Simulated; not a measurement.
# La2O2Te, PBE0: a self-consistent calculation at fixed positions

Program: an electronic-structure code (development build), plane waves with its own PAW datasets. The cell is strained, with displaced atoms. It was generated, and needn't be a real material.

## Input

Lengths are in Å, energies in eV and positions fractional. Keys for the starting density, mixing and convergence are left out.

```yaml
crystal:
  lattice:
    - [-0.008464, 4.112809, 0.002952]
    - [4.094803, -0.008464, 0.002494]
    - [2.039204, 2.047478, -6.562029]
  atoms:
    - { symbol: La, position: [0.327439, 0.364987, 0.318917] }
    - { symbol: La, position: [0.722767, 0.653158, 0.714863] }
    - { symbol: O, position: [0.729672, 0.270751, 0.494853] }
    - { symbol: O, position: [0.230302, 0.726393, 0.498003] }
    - { symbol: Te, position: [0.986868, 0.016428, 0.016666] }
kpoints:
  mp_grid: { grid: [3, 3, 2], shift: [0, 0, 0] }
magnetization:
  spin_polarized: false
scf:
  occupations: { method: fermi_dirac, width: 0.0533 }
hamiltonian:
  pseudopotentials: { kind: paw }
  xc: pbe0
basis:
  ecutwfc: 420
```

## Result

The hybrid ran on the mesh above. Its free energy and density were then corrected to a 5×5×3 mesh, by adding the change that a PBE run showed between the two meshes.

- Free energy: -20634.9284 eV per cell, -4126.9857 eV per atom (its zero depends on the PAW datasets)
- Valence electrons: 50
- k-points at the start of the run: 10
- Spin: not polarised

Electrons near each atom are the smooth valence density's integral over a sphere (radii in Å: La 1.40, O 0.95, Te 1.40). The spheres may overlap, only waves up to 11 Å⁻¹ are summed, and the values aren't ionic charges.

| Atom | Electrons |
|---|---|
| La 1 | 8.27 |
| La 2 | 8.19 |
| O 3 | 5.70 |
| O 4 | 5.77 |
| Te 5 | 14.25 |

Long-wave Fourier components of the smooth valence density, as the integral over the cell of the density times exp(-iG·r), in electrons:

| h k l | d, Å | Re | Im |
|---|---|---|---|
| 0 0 1 | 6.565 | -2.95 | -1.20 |
| 1 0 0 | 3.926 | 7.86 | 1.55 |
| 1 0 1 | 3.923 | 2.88 | 2.15 |
| 0 1 0 | 3.910 | 2.95 | -0.86 |
| 0 1 1 | 3.908 | 6.48 | -1.28 |
| 0 0 2 | 3.282 | 12.5 | -0.09 |
| 1 0 -1 | 2.999 | 17.2 | 1.33 |
| 1 0 2 | 2.995 | 15.4 | -3.55 |
| 0 1 -1 | 2.992 | 18.3 | 0.35 |
| 0 1 2 | 2.988 | 15.3 | -4.97 |
| 1 -1 0 | 2.908 | 7.24 | -0.08 |
| 1 1 1 | 2.896 | 7.16 | -4.85 |
| 1 -1 -1 | 2.659 | 12.3 | 3.17 |
| 1 -1 1 | 2.659 | 16.6 | 1.81 |

This state isn't known to be the ground state.
